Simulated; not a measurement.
# Al2Sb2Sr, PBE: a self-consistent calculation at fixed positions

Program: an electronic-structure code (development build), plane waves with its own PAW datasets. The cell is a known structure type with other elements put in, then strained and with its atoms displaced. It was generated, and needn't be a real material.

## Input

Lengths are in Å, energies in eV and positions fractional. Keys for the starting density, mixing and convergence are left out.

```yaml
crystal:
  lattice:
    - [4.664406, -0.00568, 0.001137]
    - [-2.337122, 4.056258, -0.001265]
    - [0.001895, -0.00134, 7.784377]
  atoms:
    - { symbol: Al, position: [0.340933, 0.652322, 0.628506] }
    - { symbol: Al, position: [0.682559, 0.350821, 0.35241] }
    - { symbol: Sb, position: [0.278148, 0.652556, 0.256371] }
    - { symbol: Sb, position: [0.647605, 0.336064, 0.73872] }
    - { symbol: Sr, position: [0.000704, 0.996661, 0.99575] }
kpoints:
  mp_grid: { grid: [5, 5, 3], shift: [0.5, 0.0, 0.5] }
magnetization:
  spin_polarized: false
scf:
  occupations: { method: gaussian, width: 0.1488 }
  lower_state_search: "off"
hamiltonian:
  pseudopotentials: { kind: paw }
  xc: pbe
basis:
  ecutwfc: 420
```

## Result

- Free energy: -17589.1288 eV per cell, -3517.8258 eV per atom (its zero depends on the PAW datasets)
- Energy extrapolated to zero smearing: -17589.1165 eV per cell
- Valence electrons: 46
- k-points at the start of the run: 38
- Spin: not polarised

Electrons near each atom are the smooth valence density's integral over a sphere (radii in Å: Al 1.40, Sb 1.40, Sr 1.40). The spheres may overlap, only waves up to 11 Å⁻¹ are summed, and the values aren't ionic charges.

| Atom | Electrons |
|---|---|
| Al 1 | 1.88 |
| Al 2 | 1.94 |
| Sb 3 | 13.24 |
| Sb 4 | 13.20 |
| Sr 5 | 8.03 |

Long-wave Fourier components of the smooth valence density, as its integral over the cell times exp(-iG·r), in electrons:

| h k l | d, Å | Re | Im |
|---|---|---|---|
| 0 0 1 | 7.784 | 4.01 | 0.01 |
| 0 1 0 | 4.053 | -7.16 | -0.30 |
| 1 -1 0 | 4.047 | -6.71 | -2.51 |
| 1 0 0 | 4.039 | -3.42 | -1.98 |
| 0 0 2 | 3.892 | -15.8 | -0.38 |
| 0 1 -1 | 3.596 | -9.18 | -0.49 |
| 0 1 1 | 3.595 | 22.7 | 1.15 |
| 1 -1 1 | 3.592 | 22.0 | 3.74 |
| 1 -1 -1 | 3.590 | -8.88 | -3.48 |
| 1 0 1 | 3.585 | -10.4 | -4.40 |
| 1 0 -1 | 3.585 | 23.5 | 4.05 |
| 0 1 -2 | 2.808 | 14.4 | -0.03 |
| 0 1 2 | 2.807 | 12.3 | 0.86 |
| 1 -1 2 | 2.806 | 12.3 | 1.86 |

This state isn't known to be the ground state.
